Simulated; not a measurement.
# Ge2O10Na2Nb2, r2SCAN +U: a self-consistent calculation at fixed positions

Program: an electronic-structure code (development build), plane waves with its own PAW datasets. The cell is a slab in vacuum. It was generated, and needn't be a real material.

## Input

Lengths are in Å, energies in eV and positions fractional. Keys for the starting density, mixing and convergence are left out.

```yaml
crystal:
  lattice:
    - [5.810411, 0.0, 0.0]
    - [-1.653498, 5.492747, 0.0]
    - [0.0, 0.0, 14.332403]
  atoms:
    - { symbol: Ge, position: [0.508829, 0.874699, 0.206523] }
    - { symbol: Ge, position: [0.111697, 0.746083, 0.44496] }
    - { symbol: O, position: [0.559768, 0.151805, 0.274952] }
    - { symbol: O, position: [0.249512, 0.833454, 0.13729] }
    - { symbol: O, position: [0.052872, 0.46574, 0.377542] }
    - { symbol: O, position: [0.927486, 0.340777, 0.030294] }
    - { symbol: Na, position: [0.760576, 0.096748, 0.44637] }
    - { symbol: Na, position: [0.861266, 0.505888, 0.204366] }
    - { symbol: O, position: [0.47909, 0.351912, 0.448594] }
    - { symbol: O, position: [0.139264, 0.262642, 0.208634] }
    - { symbol: Nb, position: [0.314202, 0.301371, 0.329021] }
    - { symbol: Nb, position: [0.085413, 0.081716, 0.084907] }
    - { symbol: O, position: [0.76491, 0.884659, 0.135136] }
    - { symbol: O, position: [0.510928, 0.647464, 0.285757] }
    - { symbol: O, position: [0.407541, 0.293413, 0.044394] }
    - { symbol: O, position: [0.11389, 0.99239, 0.370744] }
kpoints:
  mp_grid: { grid: [3, 4, 1], shift: [0.5, 0.5, 0.0] }
magnetization:
  spin_polarized: false
scf:
  occupations: { method: methfessel_paxton, width: 0.0354 }
  lower_state_search: "off"
hamiltonian:
  pseudopotentials: { kind: paw }
  xc: r2scan
  hubbard:
    projectors: all-electron-ortho-atomic
    sites: [{ species: Nb, l: d, u_eff: 1.21 }]
basis:
  ecutwfc: 500
```

## Result

- Free energy: -26393.9320 eV per cell, -1649.6208 eV per atom (its zero depends on the PAW datasets)
- Energy extrapolated to zero smearing: -26393.9310 eV per cell
- Valence electrons: 132
- k-points at the start of the run: 6
- Spin: not polarised

Electrons near each atom are the smooth valence density's integral over a sphere (radii in Å: Ge 1.40, O 0.95, Na 1.40, Nb 1.40). The spheres may overlap, only waves up to 11 Å⁻¹ are summed, and the values aren't ionic charges.

| Atom | Electrons |
|---|---|
| Ge 1 | 14.66 |
| Ge 2 | 13.43 |
| O 3 | 5.77 |
| O 4 | 5.75 |
| O 5 | 5.71 |
| O 6 | 5.37 |
| Na 7 | 8.18 |
| Na 8 | 8.23 |
| O 9 | 5.58 |
| O 10 | 5.72 |
| Nb 11 | 11.80 |
| Nb 12 | 11.35 |
| O 13 | 5.76 |
| O 14 | 5.79 |
| O 15 | 5.42 |
| O 16 | 5.82 |

Eigenvalues of the Hubbard occupation matrices (for one spin):

- Nb 11 4d: 0.22 0.29 0.29 0.33 0.36
- Nb 12 4d: 0.25 0.28 0.29 0.30 0.35

Long-wave Fourier components of the smooth valence density, as its integral over the cell times exp(-iG·r), in electrons:

| h k l | d, Å | Re | Im |
|---|---|---|---|
| 0 0 1 | 14.332 | -5.45 | -86.0 |
| 0 0 2 | 7.166 | -4.88 | 1.69 |
| 1 0 0 | 5.564 | 4.94 | -16.4 |
| 0 1 0 | 5.493 | 10.5 | -11.0 |
| 1 0 1 | 5.187 | -9.80 | 8.77 |
| 1 0 -1 | 5.187 | 10.9 | 0.03 |
| 0 1 1 | 5.129 | 3.29 | -12.2 |
| 0 1 -1 | 5.129 | 9.84 | 1.85 |
| 0 0 3 | 4.777 | -9.43 | -24.1 |
| 1 -1 0 | 4.633 | -0.76 | -0.29 |
| 1 -1 1 | 4.409 | 11.5 | 7.42 |
| 1 -1 -1 | 4.409 | 3.72 | 7.77 |
| 1 0 2 | 4.395 | 29.0 | -2.59 |
| 1 0 -2 | 4.395 | 12.4 | -1.78 |

This state isn't known to be the ground state.
